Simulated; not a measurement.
# IAs4N6K, PBE with spin-orbit coupling: a self-consistent calculation at fixed positions

Program: an electronic-structure code (development build), plane waves with its own PAW datasets. The cell is a known structure type with other elements put in, then strained and with its atoms displaced. It was generated, and needn't be a real material.

## Input

Lengths are in Å, energies in eV and positions fractional. Keys for the starting density, mixing and convergence are left out.

```yaml
crystal:
  lattice:
    - [2.569092, 4.63843, -0.085645]
    - [-2.716951, 4.723796, -0.06421]
    - [-0.037215, -0.150216, 9.444924]
  atoms:
    - { symbol: I, position: [0.977825, 0.008602, 0.000792] }
    - { symbol: As, position: [0.334247, 0.342136, 0.218579] }
    - { symbol: As, position: [0.673583, 0.664143, 0.214536] }
    - { symbol: As, position: [0.335769, 0.331888, 0.781642] }
    - { symbol: As, position: [0.666073, 0.647466, 0.779989] }
    - { symbol: "N", position: [0.497045, 0.507302, 0.314859] }
    - { symbol: "N", position: [0.512273, 0.990212, 0.320366] }
    - { symbol: "N", position: [0.988711, 0.511708, 0.319528] }
    - { symbol: "N", position: [0.990679, 0.499057, 0.683897] }
    - { symbol: "N", position: [0.502354, 0.997298, 0.68434] }
    - { symbol: "N", position: [0.505709, 0.493847, 0.682619] }
    - { symbol: K, position: [0.994892, 0.995205, 0.499417] }
kpoints:
  mp_grid: { grid: [4, 4, 2], shift: [0.0, 0.0, 0.0] }
magnetization:
  noncollinear: true
  spin_orbit: true
scf:
  occupations: { method: fermi_dirac }
hamiltonian:
  pseudopotentials: { kind: paw_fr }
  xc: pbe
total_charge: -2
basis:
  ecutwfc: 420
```

## Result

- Free energy: -30762.3385 eV per cell, -2563.5282 eV per atom (its zero depends on the PAW datasets)
- Energy extrapolated to zero smearing: -30762.2095 eV per cell
- Valence electrons: 118
- k-points at the start of the run: 20
- Spin: spinor wavefunctions, with every site's spin moment under 0.01 μB

Electrons near each atom are the smooth valence density's integral over a sphere (radii in Å: I 1.40, As 1.40, N 1.02, K 1.40). The spheres may overlap, only waves up to 11 Å⁻¹ are summed, and the values aren't ionic charges.

| Atom | Electrons |
|---|---|
| I 1 | 15.16 |
| As 2 | 15.09 |
| As 3 | 15.38 |
| As 4 | 15.22 |
| As 5 | 15.49 |
| N 6 | 5.00 |
| N 7 | 4.88 |
| N 8 | 5.03 |
| N 9 | 5.04 |
| N 10 | 4.92 |
| N 11 | 5.08 |
| K 12 | 7.83 |

Long-wave Fourier components of the smooth valence density, as its integral over the cell times exp(-iG·r), in electrons:

| h k l | d, Å | Re | Im |
|---|---|---|---|
| 0 0 1 | 9.441 | 7.13 | 0.05 |
| 0 0 2 | 4.721 | -42.1 | -0.65 |
| 1 1 0 | 4.678 | -11.4 | 1.13 |
| 0 1 0 | 4.665 | -15.1 | -0.46 |
| 1 0 0 | 4.539 | -13.0 | 3.45 |
| 1 1 -1 | 4.246 | 4.06 | -0.13 |
| 0 1 -1 | 4.196 | 2.80 | -0.66 |
| 0 1 1 | 4.169 | 6.33 | -1.57 |
| 1 1 1 | 4.139 | 6.72 | 1.42 |
| 1 0 -1 | 4.128 | 4.64 | 2.04 |
| 1 0 1 | 4.054 | 4.98 | 0.67 |
| 1 1 -2 | 3.377 | 39.8 | 1.18 |
| 0 1 -2 | 3.332 | 42.0 | -0.46 |
| 1 0 -2 | 3.310 | 39.8 | 0.89 |

This state isn't known to be the ground state.
